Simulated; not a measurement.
# As4Na2In2K4, PBE: a self-consistent calculation at fixed positions

Program: an electronic-structure code (development build), plane waves with its own PAW datasets. The cell is a crystal's, with a point defect. It was generated, and needn't be a real material.

## Input

Lengths are in Å, energies in eV and positions fractional. Keys for the starting density, mixing and convergence are left out.

```yaml
crystal:
  lattice:
    - [-0.049455, -0.029444, 6.95644]
    - [7.006404, 0.017584, -0.049368]
    - [3.547781, 7.794687, -3.536086]
  atoms:
    - { symbol: As, position: [0.237496, 0.994294, 0.004495] }
    - { symbol: Na, position: [0.762282, 0.012164, 0.99616] }
    - { symbol: As, position: [0.5592, 0.58848, 0.180227] }
    - { symbol: As, position: [0.38659, 0.394984, 0.795227] }
    - { symbol: Na, position: [0.894111, 0.802566, 0.814284] }
    - { symbol: As, position: [0.129124, 0.15478, 0.22684] }
    - { symbol: In, position: [0.752646, 0.484838, 0.030335] }
    - { symbol: In, position: [0.262008, 0.512638, 0.005255] }
    - { symbol: K, position: [0.808798, 0.391584, 0.658247] }
    - { symbol: K, position: [0.188304, 0.592282, 0.340222] }
    - { symbol: K, position: [0.67746, 0.077761, 0.362974] }
    - { symbol: K, position: [0.336175, 0.957998, 0.644086] }
kpoints:
  mp_grid: { grid: [3, 3, 3], shift: [0.5, 0.5, 0.0] }
magnetization:
  spin_polarized: false
scf:
  occupations: { method: fermi_dirac }
  lower_state_search: "off"
hamiltonian:
  pseudopotentials: { kind: paw }
  xc: pbe
basis:
  ecutwfc: 420
```

## Result

- Free energy: -39744.9377 eV per cell, -3312.0781 eV per atom (its zero depends on the PAW datasets)
- Energy extrapolated to zero smearing: -39744.8458 eV per cell
- Valence electrons: 140
- k-points at the start of the run: 14
- Spin: not polarised

Electrons near each atom are the smooth valence density's integral over a sphere (radii in Å: As 1.40, Na 1.40, In 1.40, K 1.40). The spheres may overlap, only waves up to 11 Å⁻¹ are summed, and the values aren't ionic charges.

| Atom | Electrons |
|---|---|
| As 1 | 13.71 |
| Na 2 | 8.26 |
| As 3 | 14.23 |
| As 4 | 13.85 |
| Na 5 | 8.44 |
| As 6 | 13.85 |
| In 7 | 11.50 |
| In 8 | 11.64 |
| K 9 | 7.83 |
| K 10 | 7.83 |
| K 11 | 7.84 |
| K 12 | 7.84 |

Long-wave Fourier components of the smooth valence density, as the integral over the cell of the density times exp(-iG·r), in electrons:

| h k l | d, Å | Re | Im |
|---|---|---|---|
| 0 0 1 | 7.771 | 42.5 | -8.07 |
| 0 1 1 | 6.399 | -9.20 | 1.68 |
| 0 1 0 | 6.375 | -11.1 | -7.20 |
| 1 0 -1 | 6.369 | 0.04 | -3.35 |
| 1 0 0 | 6.329 | -7.77 | -13.9 |
| 1 -1 -1 | 4.971 | 7.50 | 0.48 |
| 1 1 0 | 4.902 | 11.8 | -7.54 |
| 1 -1 -2 | 4.206 | -14.7 | -3.22 |
| 0 1 2 | 4.175 | 7.87 | 12.5 |
| 1 0 -2 | 4.172 | -0.28 | -1.70 |
| 1 -1 0 | 4.170 | 20.9 | -4.14 |
| 0 1 -1 | 4.156 | -5.37 | 4.57 |
| 1 1 -1 | 4.150 | 26.5 | 0.55 |
| 1 1 1 | 4.141 | -14.0 | -9.70 |

This state isn't known to be the ground state.
